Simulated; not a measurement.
# MoSi2, r2SCAN: a self-consistent calculation at fixed positions

Program: an electronic-structure code (development build), plane waves with its own PAW datasets. The cell is a known structure type with other elements put in, then strained and with its atoms displaced. It was generated, and needn't be a real material.

## Input

Lengths are in Å, energies in eV and positions fractional. Keys for the starting density, mixing and convergence are left out.

```yaml
crystal:
  lattice:
    - [3.612619, -0.019335, -0.007129]
    - [-1.823054, 3.136068, -0.003187]
    - [-0.007276, -0.007957, 3.642965]
  atoms:
    - { symbol: Mo, position: [0.997602, 0.051239, 0.027017] }
    - { symbol: Si, position: [0.324721, 0.647363, 0.474736] }
    - { symbol: Si, position: [0.683857, 0.360542, 0.497587] }
kpoints:
  mp_grid: { grid: [6, 6, 5], shift: [0.5, 0.0, 0.0] }
magnetization:
  spin_polarized: false
scf:
  occupations: { method: fermi_dirac }
  lower_state_search: "off"
hamiltonian:
  pseudopotentials: { kind: paw }
  xc: r2scan
basis:
  ecutwfc: 500
```

## Result

- Free energy: -6242.4205 eV per cell, -2080.8068 eV per atom (its zero depends on the PAW datasets)
- Energy extrapolated to zero smearing: -6242.3777 eV per cell
- Valence electrons: 22
- k-points at the start of the run: 90
- Spin: not polarised

Electrons near each atom are the smooth valence density's integral over a sphere (radii in Å: Mo 1.40, Si 1.40). The spheres may overlap, only waves up to 11 Å⁻¹ are summed, and the values aren't ionic charges.

| Atom | Electrons |
|---|---|
| Mo 1 | 12.73 |
| Si 2 | 4.54 |
| Si 3 | 4.48 |

Long-wave Fourier components of the smooth valence density, as its integral over the cell times exp(-iG·r), in electrons:

| h k l | d, Å | Re | Im |
|---|---|---|---|
| 0 0 1 | 3.643 | 5.60 | -1.91 |
| 1 -1 0 | 3.143 | 6.53 | 2.76 |
| 0 1 0 | 3.126 | 6.05 | -2.58 |
| 1 0 0 | 3.114 | 7.01 | 0.15 |
| 1 -1 -1 | 2.381 | 5.34 | 2.82 |
| 1 -1 1 | 2.378 | 6.12 | 0.98 |
| 0 1 -1 | 2.378 | 6.25 | -0.93 |
| 1 0 -1 | 2.373 | 6.05 | 1.05 |
| 0 1 1 | 2.367 | 5.63 | -2.69 |
| 1 0 1 | 2.360 | 5.90 | -0.89 |
| 0 0 2 | 1.821 | 3.28 | -1.18 |
| 1 -2 0 | 1.814 | 2.52 | 2.16 |
| 2 -1 0 | 1.806 | 2.96 | 1.23 |
| 1 1 0 | 1.797 | 3.01 | -1.03 |

This state isn't known to be the ground state.
